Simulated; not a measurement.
# Tl2Na2, LDA with spin-orbit coupling: a self-consistent calculation at fixed positions

Program: an electronic-structure code (development build), plane waves with its own PAW datasets. The cell is strained, with displaced atoms. It was generated, and needn't be a real material.

## Input

Lengths are in Å, energies in eV and positions fractional. Keys for the starting density, mixing and convergence are left out.

```yaml
crystal:
  lattice:
    - [-0.088303, 3.682973, 3.730896]
    - [3.654833, 0.019545, 3.623048]
    - [3.745705, 3.665997, -0.071327]
  atoms:
    - { symbol: Tl, position: [0.533723, 0.436101, 0.494117] }
    - { symbol: Tl, position: [0.755636, 0.804033, 0.680704] }
    - { symbol: Na, position: [0.964718, 0.039249, 0.994479] }
    - { symbol: Na, position: [0.228663, 0.265982, 0.224793] }
kpoints:
  mp_grid: { grid: [4, 4, 4], shift: [0.0, 0.0, 0.5] }
magnetization:
  noncollinear: true
  spin_orbit: true
scf:
  occupations: { method: fermi_dirac }
hamiltonian:
  pseudopotentials: { kind: paw_fr }
  xc: lda
basis:
  ecutwfc: 420
```

## Result

- Free energy: -25295.1375 eV per cell, -6323.7844 eV per atom (its zero depends on the PAW datasets)
- Energy extrapolated to zero smearing: -25295.1203 eV per cell
- Valence electrons: 44
- k-points at the start of the run: 32
- Spin: spinor wavefunctions, with every site's spin moment under 0.01 μB

Electrons near each atom are the smooth valence density's integral over a sphere (radii in Å: Tl 1.40, Na 1.40). The spheres may overlap, only waves up to 11 Å⁻¹ are summed, and the values aren't ionic charges.

| Atom | Electrons |
|---|---|
| Tl 1 | 11.41 |
| Tl 2 | 11.41 |
| Na 3 | 8.31 |
| Na 4 | 8.30 |

Long-wave Fourier components of the smooth valence density, as its integral over the cell times exp(-iG·r), in electrons:

| h k l | d, Å | Re | Im |
|---|---|---|---|
| 1 0 0 | 4.361 | -0.57 | 5.66 |
| 0 0 1 | 4.334 | -4.70 | 1.03 |
| 1 1 1 | 4.227 | -2.45 | -3.96 |
| 0 1 0 | 4.197 | 0.99 | -4.09 |
| 0 1 1 | 3.741 | -0.91 | 0.83 |
| 1 1 0 | 3.709 | 0.44 | 4.23 |
| 1 0 1 | 3.665 | 0.60 | -4.92 |
| 1 0 -1 | 2.700 | 23.8 | -3.22 |
| 2 1 1 | 2.620 | 23.6 | 3.66 |
| 1 1 2 | 2.619 | 22.8 | 6.71 |
| 1 -1 0 | 2.616 | 21.9 | 2.68 |
| 0 1 -1 | 2.594 | 21.4 | -5.28 |
| 1 2 1 | 2.573 | 22.2 | 0.88 |
| 1 -1 -1 | 2.282 | 0.46 | 6.42 |

This state isn't known to be the ground state.
